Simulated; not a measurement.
# H2Lu, a composed functional: a self-consistent calculation at fixed positions

Program: an electronic-structure code (development build), plane waves with its own PAW datasets. The cell is a crystal's, with a point defect. It was generated, and needn't be a real material.

## Input

Lengths are in Å, energies in eV and positions fractional. Keys for the starting density, mixing and convergence are left out.

```yaml
crystal:
  lattice:
    - [0.004026, 2.634279, 2.510934]
    - [2.529812, 0.006027, 2.508933]
    - [2.511707, 2.614173, 0.024132]
  atoms:
    - { symbol: H, position: [0.00441, 0.934418, 0.025343] }
    - { symbol: Lu, position: [0.250334, 0.319853, 0.218968] }
    - { symbol: H, position: [0.758644, 0.769859, 0.748786] }
kpoints:
  mp_grid: { grid: [6, 6, 6], shift: [0.5, 0.5, 0.0] }
magnetization:
  spin_polarized: false
scf:
  occupations: { method: fermi_dirac, width: 0.011 }
  lower_state_search: "off"
hamiltonian:
  pseudopotentials: { kind: paw }
  xc: { exchange: r2scan, correlation: pbesol }
basis:
  ecutwfc: 500
```

## Result

- Free energy: -14788.6216 eV per cell, -4929.5405 eV per atom (its zero depends on the PAW datasets)
- Energy extrapolated to zero smearing: -14788.6214 eV per cell
- Valence electrons: 27
- k-points at the start of the run: 108
- Spin: not polarised

Electrons near each atom are the smooth valence density's integral over a sphere (radii in Å: H 0.66, Lu 1.40). The spheres may overlap, only waves up to 11 Å⁻¹ are summed, and the values aren't ionic charges.

| Atom | Electrons |
|---|---|
| H 1 | 0.75 |
| Lu 2 | 22.88 |
| H 3 | 0.61 |

Long-wave Fourier components of the smooth valence density, as its integral over the cell times exp(-iG·r), in electrons:

| h k l | d, Å | Re | Im |
|---|---|---|---|
| 1 1 1 | 2.951 | 4.74 | 16.0 |
| 1 0 0 | 2.944 | 0.71 | -16.3 |
| 0 1 0 | 2.942 | -6.49 | -14.3 |
| 0 0 1 | 2.914 | 3.98 | -16.0 |
| 1 0 1 | 2.621 | -15.4 | -3.11 |
| 0 1 1 | 2.519 | -14.8 | 3.92 |
| 1 1 0 | 2.498 | -13.7 | 6.84 |
| 1 -1 0 | 1.821 | 11.1 | 4.61 |
| 2 1 1 | 1.817 | 11.8 | -2.78 |
| 1 1 2 | 1.811 | 12.1 | -0.61 |
| 0 1 -1 | 1.799 | 9.76 | -6.41 |
| 1 2 1 | 1.781 | 9.27 | -6.81 |
| 1 0 -1 | 1.766 | 11.5 | -2.11 |
| 2 0 1 | 1.573 | -1.46 | 8.77 |

This state isn't known to be the ground state.
